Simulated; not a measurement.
# C4O4, a composed functional: a self-consistent calculation at fixed positions

Program: an electronic-structure code (development build), plane waves with its own PAW datasets. The cell is strained, with displaced atoms. It was generated, and needn't be a real material.

## Input

Lengths are in Å, energies in eV and positions fractional. Keys for the starting density, mixing and convergence are left out.

```yaml
crystal:
  lattice:
    - [5.81072874, 0.0330232, 0.07261565]
    - [0.0330232, 5.86696395, 0.02812052]
    - [0.07261565, 0.02812052, 5.70819253]
  atoms:
    - { symbol: C, position: [0.95402533, 0.96024854, 0.96432571] }
    - { symbol: C, position: [0.53606152, 0.04339324, 0.45674347] }
    - { symbol: C, position: [0.46297701, 0.53505366, 0.05352138] }
    - { symbol: C, position: [0.04498187, 0.46692929, 0.54743514] }
    - { symbol: O, position: [0.06123968, 0.07029281, 0.07045063] }
    - { symbol: O, position: [0.43331153, 0.93049907, 0.56274016] }
    - { symbol: O, position: [0.56925085, 0.43571139, 0.93453415] }
    - { symbol: O, position: [0.93285814, 0.56225628, 0.44156856] }
kpoints:
  mp_grid: { grid: [3, 3, 3], shift: [0.0, 0.5, 0.5] }
magnetization:
  spin_polarized: false
scf:
  occupations: { method: fermi_dirac, width: 0.0922 }
  lower_state_search: "off"
hamiltonian:
  pseudopotentials: { kind: paw }
  xc: { exchange: r2scan, correlation: pbe }
basis:
  ecutwfc: 500
```

## Result

- Free energy: -3272.7529 eV per cell, -409.0941 eV per atom (its zero depends on the PAW datasets)
- Energy extrapolated to zero smearing: -3272.7529 eV per cell
- Valence electrons: 40
- k-points at the start of the run: 14
- Spin: not polarised

Electrons near each atom are the smooth valence density's integral over a sphere (radii in Å: C 1.06, O 0.95). The spheres may overlap, only waves up to 11 Å⁻¹ are summed, and the values aren't ionic charges.

| Atom | Electrons |
|---|---|
| C 1 | 4.92 |
| C 2 | 5.11 |
| C 3 | 5.06 |
| C 4 | 5.21 |
| O 5 | 6.09 |
| O 6 | 6.16 |
| O 7 | 6.14 |
| O 8 | 6.19 |

Long-wave Fourier components of the smooth valence density, as its integral over the cell times exp(-iG·r), in electrons:

| h k l | d, Å | Re | Im |
|---|---|---|---|
| 0 1 0 | 5.867 | -0.30 | -0.14 |
| 1 0 0 | 5.809 | -0.01 | 0.25 |
| 0 0 1 | 5.707 | -0.22 | -0.30 |
| 1 1 0 | 4.151 | 0.05 | -4.60 |
| 1 0 1 | 4.123 | -0.01 | -3.50 |
| 0 1 1 | 4.110 | -0.14 | -5.22 |
| 1 -1 0 | 4.105 | -0.06 | -4.30 |
| 0 1 -1 | 4.071 | 0.35 | -4.39 |
| 1 0 -1 | 4.021 | 0.22 | 4.53 |
| 1 1 1 | 3.397 | 22.8 | 0.44 |
| 1 -1 1 | 3.350 | 23.2 | -1.14 |
| 1 1 -1 | 3.318 | 22.7 | -0.26 |
| 1 -1 -1 | 3.315 | 22.6 | 1.63 |
| 0 2 0 | 2.933 | 18.8 | -0.08 |

This state isn't known to be the ground state.
